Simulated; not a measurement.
# N2Ti2Br2, a composed functional: a self-consistent calculation at fixed positions

Program: an electronic-structure code (development build), plane waves with its own PAW datasets. The cell is a known structure type with other elements put in, then strained and with its atoms displaced. It was generated, and needn't be a real material.

## Input

Lengths are in Å, energies in eV and positions fractional. Keys for the starting density, mixing and convergence are left out.

```yaml
crystal:
  lattice:
    - [3.693294, -0.024422, 0.082141]
    - [-0.021782, 3.269975, -0.01126]
    - [0.186646, -0.028687, 8.497286]
  atoms:
    - { symbol: "N", position: [0.018432, 0.002599, 0.975817] }
    - { symbol: "N", position: [0.502283, 0.523114, 0.02514] }
    - { symbol: Ti, position: [0.987599, 0.498814, 0.081273], spin: 1.0 }
    - { symbol: Ti, position: [0.52119, 0.027013, 0.920389], spin: 1.0 }
    - { symbol: Br, position: [0.006919, 0.037732, 0.30551] }
    - { symbol: Br, position: [0.510675, 0.503166, 0.69042] }
kpoints:
  mp_grid: { grid: [3, 3, 1], shift: [0, 0, 0] }
magnetization:
  spin_polarized: true
scf:
  occupations: { method: fermi_dirac }
hamiltonian:
  pseudopotentials: { kind: paw }
  xc: { preset: r2scan0, exx: 0.39 }
basis:
  ecutwfc: 500
```

## Result

The hybrid ran on the mesh above. Its free energy and density were then corrected to a 5×6×2 mesh, by adding the change that an r2SCAN run showed between the two meshes.

- Free energy: -11366.1929 eV per cell, -1894.3655 eV per atom (its zero depends on the PAW datasets)
- Valence electrons: 48
- k-points at the start of the run: 5
- Spin: collinear, with every site's spin moment under 0.01 μB

Electrons near each atom are the smooth valence density's integral over a sphere (radii in Å: N 1.02, Ti 1.40, Br 1.40). The spheres may overlap, only waves up to 11 Å⁻¹ are summed, and the values aren't ionic charges.

| Atom | Electrons |
|---|---|
| N 1 | 5.37 |
| N 2 | 5.38 |
| Ti 3 | 12.32 |
| Ti 4 | 12.29 |
| Br 5 | 6.24 |
| Br 6 | 6.21 |

Long-wave Fourier components of the smooth valence density, as the integral over the cell of the density times exp(-iG·r), in electrons:

| h k l | d, Å | Re | Im |
|---|---|---|---|
| 0 0 1 | 8.491 | 24.3 | -0.18 |
| 0 0 2 | 4.245 | 10.7 | -0.34 |
| 1 0 0 | 3.690 | 0.04 | 1.41 |
| 1 0 1 | 3.441 | -0.42 | -12.0 |
| 1 0 -1 | 3.331 | 0.53 | 13.6 |
| 0 1 0 | 3.270 | -0.17 | -1.62 |
| 0 1 -1 | 3.058 | 0.16 | -2.95 |
| 0 1 1 | 3.045 | 0.00 | 2.03 |
| 1 0 2 | 2.848 | -0.19 | -5.76 |
| 0 0 3 | 2.830 | 11.4 | 0.10 |
| 1 0 -2 | 2.726 | -0.18 | 6.62 |
| 0 1 -2 | 2.599 | -1.27 | -15.1 |
| 0 1 2 | 2.583 | 1.41 | 15.2 |
| 1 -1 0 | 2.463 | -2.51 | -0.28 |

This state isn't known to be the ground state. A hybrid can settle in a wrong state on a partly filled d or f shell, so these values are doubtful.
